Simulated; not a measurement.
# NiO2La2, r2SCAN: a self-consistent calculation at fixed positions

Program: an electronic-structure code (development build), plane waves with its own PAW datasets. The cell is disordered. It was generated, and needn't be a real material.

## Input

Lengths are in Å, energies in eV and positions fractional. Keys for the starting density, mixing and convergence are left out.

```yaml
crystal:
  lattice:
    - [4.537043, 0.126489, -0.204218]
    - [-0.195514, 4.660553, 0.458725]
    - [-0.417859, -0.023407, 4.493036]
  atoms:
    - { symbol: Ni, position: [0.880088, 0.810824, 0.068797] }
    - { symbol: O, position: [0.867483, 0.391669, 0.995231] }
    - { symbol: O, position: [0.06932, 0.893866, 0.546226] }
    - { symbol: La, position: [0.558912, 0.639029, 0.538733] }
    - { symbol: La, position: [0.368518, 0.168354, 0.039102] }
kpoints:
  mp_grid: { grid: [4, 4, 4], shift: [0.5, 0.5, 0.5] }
magnetization:
  spin_polarized: false
scf:
  occupations: { method: fermi_dirac }
  lower_state_search: "off"
hamiltonian:
  pseudopotentials: { kind: paw }
  xc: r2scan
basis:
  ecutwfc: 500
```

## Result

- Free energy: -19513.2916 eV per cell, -3902.6583 eV per atom (its zero depends on the PAW datasets)
- Energy extrapolated to zero smearing: -19513.2356 eV per cell
- Valence electrons: 52
- k-points at the start of the run: 32
- Spin: not polarised

Electrons near each atom are the smooth valence density's integral over a sphere (radii in Å: Ni 1.38, O 0.95, La 1.40). The spheres may overlap, only waves up to 11 Å⁻¹ are summed, and the values aren't ionic charges.

| Atom | Electrons |
|---|---|
| Ni 1 | 17.61 |
| O 2 | 5.62 |
| O 3 | 5.54 |
| La 4 | 8.35 |
| La 5 | 8.30 |

Long-wave Fourier components of the smooth valence density, as its integral over the cell times exp(-iG·r), in electrons:

| h k l | d, Å | Re | Im |
|---|---|---|---|
| 0 1 0 | 4.665 | 5.05 | 14.1 |
| 1 0 0 | 4.500 | 9.16 | 10.1 |
| 0 0 1 | 4.450 | 14.5 | -4.86 |
| 1 0 -1 | 3.405 | 6.40 | 12.7 |
| 0 1 1 | 3.384 | 5.65 | -3.99 |
| 1 -1 0 | 3.248 | 15.7 | -12.9 |
| 1 1 0 | 3.231 | -3.74 | 6.19 |
| 0 1 -1 | 3.078 | -0.77 | 1.79 |
| 1 0 1 | 2.968 | 12.2 | 6.33 |
| 1 -1 -1 | 2.856 | 5.20 | -2.83 |
| 1 1 -1 | 2.655 | -18.1 | 5.29 |
| 1 1 1 | 2.575 | -6.37 | 13.2 |
| 1 -1 1 | 2.439 | 1.16 | -9.44 |
| 0 2 0 | 2.333 | -8.70 | 11.0 |

This state isn't known to be the ground state.
